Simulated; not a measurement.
# TiO2H2, r2SCAN: a self-consistent calculation at fixed positions

Program: an electronic-structure code (development build), plane waves with its own PAW datasets. The system is an isolated atom, molecule or cluster in a periodic box.

## Input

Lengths are in Å, energies in eV and positions fractional. Keys for the starting density, mixing and convergence are left out.

```yaml
crystal:
  lattice:
    - [14.389543, 0.0, 0.0]
    - [0.0, 14.389543, 0.0]
    - [0.0, 0.0, 14.389543]
  atoms:
    - { symbol: Ti, position: [0.5, 0.5, 0.5], spin: 1 }
    - { symbol: O, position: [0.63075316, 0.5, 0.590707458] }
    - { symbol: H, position: [0.619305564, 0.5, 0.657196528] }
    - { symbol: O, position: [0.36924684, 0.5, 0.590707458] }
    - { symbol: H, position: [0.380694436, 0.5, 0.657196528] }
kpoints:
  mp_grid: { grid: [1, 1, 1], shift: [0.0, 0.0, 0.0] }
magnetization:
  spin_polarized: true
scf:
  occupations: { method: fermi_dirac }
hamiltonian:
  pseudopotentials: { kind: paw }
  xc: r2scan
basis:
  ecutwfc: 500
```

## Result

- Free energy: -3670.1287 eV per cell, -734.0257 eV per atom (its zero depends on the PAW datasets)
- Energy extrapolated to zero smearing: -3670.1282 eV per cell
- Valence electrons: 26
- k-points at the start of the run: 1
- Spin: collinear
- Total spin moment of the cell: about 2.0 μB

Electrons near each atom are the smooth valence density's integral over a sphere (radii in Å: Ti 1.40, O 0.95, H 0.66). The spheres may overlap, only waves up to 11 Å⁻¹ are summed, and the values aren't ionic charges. The spin moments are the program's own, from other spheres that don't overlap.

| Atom | Electrons | Spin moment, μB |
|---|---|---|
| Ti 1 | 10.35 | 1.39 |
| O 2 | 5.73 | -0.03 |
| H 3 | 1.04 | 0.00 |
| O 4 | 5.73 | -0.03 |
| H 5 | 1.04 | 0.00 |

Long-wave Fourier components of the smooth valence density, as its integral over the cell times exp(-iG·r), in electrons:

| h k l | d, Å | Re | Im |
|---|---|---|---|
| 0 0 1 | 14.389 | -22.8 | 8.33 |
| 0 1 0 | 14.389 | -25.4 | 0.00 |
| 1 0 0 | 14.389 | -20.9 | 0.00 |
| 0 1 1 | 10.175 | 22.3 | -8.18 |
| 0 1 -1 | 10.175 | 22.3 | 8.18 |
| 1 0 1 | 10.175 | 18.7 | -5.64 |
| 1 0 -1 | 10.175 | 18.7 | 5.64 |
| 1 1 0 | 10.175 | 20.5 | 0.00 |
| 1 -1 0 | 10.175 | 20.5 | 0.00 |
| 1 1 1 | 8.308 | -18.3 | 5.54 |
| 1 1 -1 | 8.308 | -18.3 | -5.54 |
| 1 -1 1 | 8.308 | -18.3 | 5.54 |
| 1 -1 -1 | 8.308 | -18.3 | -5.54 |
| 0 0 2 | 7.195 | 14.9 | -12.7 |

This state isn't known to be the ground state.
